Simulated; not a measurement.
# Ge8F4, a composed functional: a self-consistent calculation at fixed positions

Program: an electronic-structure code (development build), plane waves with its own PAW datasets. The cell is a slab in vacuum. It was generated, and needn't be a real material.

## Input

Lengths are in Å, energies in eV and positions fractional. Keys for the starting density, mixing and convergence are left out.

```yaml
crystal:
  lattice:
    - [8.755071, 0.0, 0.0]
    - [-0.839281, -4.964903, 0.0]
    - [0.0, 0.0, 20.40969899]
  atoms:
    - { symbol: Ge, position: [0.892006, 0.968821, 0.54229874] }
    - { symbol: Ge, position: [0.954309, 0.519947, 0.48325315] }
    - { symbol: Ge, position: [0.477015, 0.864127, 0.41646866] }
    - { symbol: Ge, position: [0.423268, 0.314485, 0.50069597] }
    - { symbol: F, position: [0.128189, 0.270695, 0.52875747] }
    - { symbol: F, position: [0.647847, 0.161732, 0.47902581] }
    - { symbol: F, position: [0.261988, 0.618654, 0.42674411] }
    - { symbol: F, position: [0.674806, 0.669671, 0.49207642] }
    - { symbol: Ge, position: [0.669451, 0.380897, 0.58265385] }
    - { symbol: Ge, position: [0.140467, 0.00038, 0.43840595] }
    - { symbol: Ge, position: [0.539067, 0.884225, 0.58353134] }
    - { symbol: Ge, position: [0.23819, 0.850113, 0.54204984] }
kpoints:
  mp_grid: { grid: [2, 4, 1], shift: [0.5, 0.0, 0.0] }
magnetization:
  spin_polarized: false
scf:
  occupations: { method: fermi_dirac, width: 0.0857 }
  lower_state_search: "off"
hamiltonian:
  pseudopotentials: { kind: paw }
  xc:
    exchange: { pbe: { weight: 1.0, kappa: 0.949, mu: 0.1273 } }
    correlation: pbe
efield:
  axis: 3
  dipole_correction: true
  amplitude: 0.044
basis:
  ecutwfc: 420
```

## Result

- Free energy: -37191.0513 eV per cell, -3099.2543 eV per atom (its zero depends on the PAW datasets)
- Energy extrapolated to zero smearing: -37190.9818 eV per cell
- Valence electrons: 140
- k-points at the start of the run: 4
- Spin: not polarised

Electrons near each atom are the smooth valence density's integral over a sphere (radii in Å: Ge 1.40, F 0.96). The spheres may overlap, only waves up to 11 Å⁻¹ are summed, and the values aren't ionic charges.

| Atom | Electrons |
|---|---|
| Ge 1 | 12.52 |
| Ge 2 | 12.51 |
| Ge 3 | 12.44 |
| Ge 4 | 12.61 |
| F 5 | 6.62 |
| F 6 | 6.63 |
| F 7 | 6.65 |
| F 8 | 6.62 |
| Ge 9 | 12.62 |
| Ge 10 | 12.66 |
| Ge 11 | 12.61 |
| Ge 12 | 12.74 |

Long-wave Fourier components of the smooth valence density, as its integral over the cell times exp(-iG·r), in electrons:

| h k l | d, Å | Re | Im |
|---|---|---|---|
| 0 0 1 | 20.410 | -130 | 4.39 |
| 0 0 2 | 10.205 | 103 | -7.57 |
| 1 0 0 | 8.633 | -14.5 | -4.83 |
| 1 0 1 | 7.951 | -0.21 | 1.96 |
| 1 0 -1 | 7.951 | 22.7 | 7.70 |
| 0 0 3 | 6.803 | -67.7 | 8.84 |
| 1 0 2 | 6.591 | 16.5 | -0.05 |
| 1 0 -2 | 6.591 | -21.8 | -9.21 |
| 1 0 3 | 5.343 | -28.4 | -0.62 |
| 1 0 -3 | 5.343 | 12.8 | 8.23 |
| 0 0 4 | 5.102 | 31.9 | -8.30 |
| 0 1 0 | 4.965 | 16.6 | 9.31 |
| 0 1 1 | 4.824 | -10.4 | -7.84 |
| 0 1 -1 | 4.824 | -18.6 | -6.84 |

This state isn't known to be the ground state.
